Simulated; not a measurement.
# P4W2, BLYP: a self-consistent calculation at fixed positions

Program: an electronic-structure code (development build), plane waves with its own PAW datasets. The cell matches entry 1537273 of the Crystallography Open Database, at 1.029 times its volume per atom.

## Input

Lengths are in Å, energies in eV and positions fractional. Keys for the starting density, mixing and convergence are left out.

```yaml
crystal:
  lattice:
    - [1.59778964, 5.63403981, 0.0]
    - [1.59778964, -5.63403981, 0.0]
    - [0.0, 0.0, -5.02140822]
  atoms:
    - { symbol: P, position: [0.4299, 0.5701, 0.8833] }
    - { symbol: P, position: [0.5701, 0.4299, 0.3833] }
    - { symbol: P, position: [0.298, 0.702, 0.1997] }
    - { symbol: P, position: [0.702, 0.298, 0.6997] }
    - { symbol: W, position: [0.09314, 0.90686, 0.0] }
    - { symbol: W, position: [0.90686, 0.09314, 0.5] }
kpoints:
  mp_grid: { grid: [6, 6, 4], shift: [0.5, 0.5, 0.5] }
magnetization:
  spin_polarized: false
scf:
  occupations: { method: gaussian, width: 0.0123 }
  lower_state_search: "off"
hamiltonian:
  pseudopotentials: { kind: paw }
  xc: blyp
basis:
  ecutwfc: 420
```

## Result

- Free energy: -23858.0484 eV per cell, -3976.3414 eV per atom (its zero depends on the PAW datasets)
- Energy extrapolated to zero smearing: -23858.0484 eV per cell
- Valence electrons: 48
- k-points at the start of the run: 24
- Spin: not polarised

Electrons near each atom are the smooth valence density's integral over a sphere (radii in Å: P 1.39, W 1.40). The spheres may overlap, only waves up to 11 Å⁻¹ are summed, and the values aren't ionic charges.

| Atom | Electrons |
|---|---|
| P 1 | 5.11 |
| P 2 | 5.11 |
| P 3 | 4.93 |
| P 4 | 4.93 |
| W 5 | 12.68 |
| W 6 | 12.68 |

Long-wave Fourier components of the smooth valence density, as its integral over the cell times exp(-iG·r), in electrons:

| h k l | d, Å | Re | Im |
|---|---|---|---|
| 1 -1 0 | 5.634 | 7.52 | 0.00 |
| 1 -1 1 | 3.749 | 0.16 | -12.9 |
| 1 -1 -1 | 3.749 | -0.16 | -12.9 |
| 0 1 0 | 3.074 | 8.18 | 0.00 |
| 1 0 0 | 3.074 | 8.18 | 0.00 |
| 2 -2 0 | 2.817 | -9.00 | 0.00 |
| 0 1 1 | 2.622 | 1.57 | 8.52 |
| 0 1 -1 | 2.622 | -1.57 | 8.52 |
| 1 0 1 | 2.622 | -1.57 | -8.52 |
| 1 0 -1 | 2.622 | 1.57 | -8.52 |
| 0 0 2 | 2.511 | 9.98 | 0.89 |
| 2 -2 1 | 2.457 | -3.30 | -7.05 |
| 2 -2 -1 | 2.457 | 3.30 | -7.05 |
| 1 -2 0 | 2.434 | -0.97 | 0.00 |

This state isn't known to be the ground state.
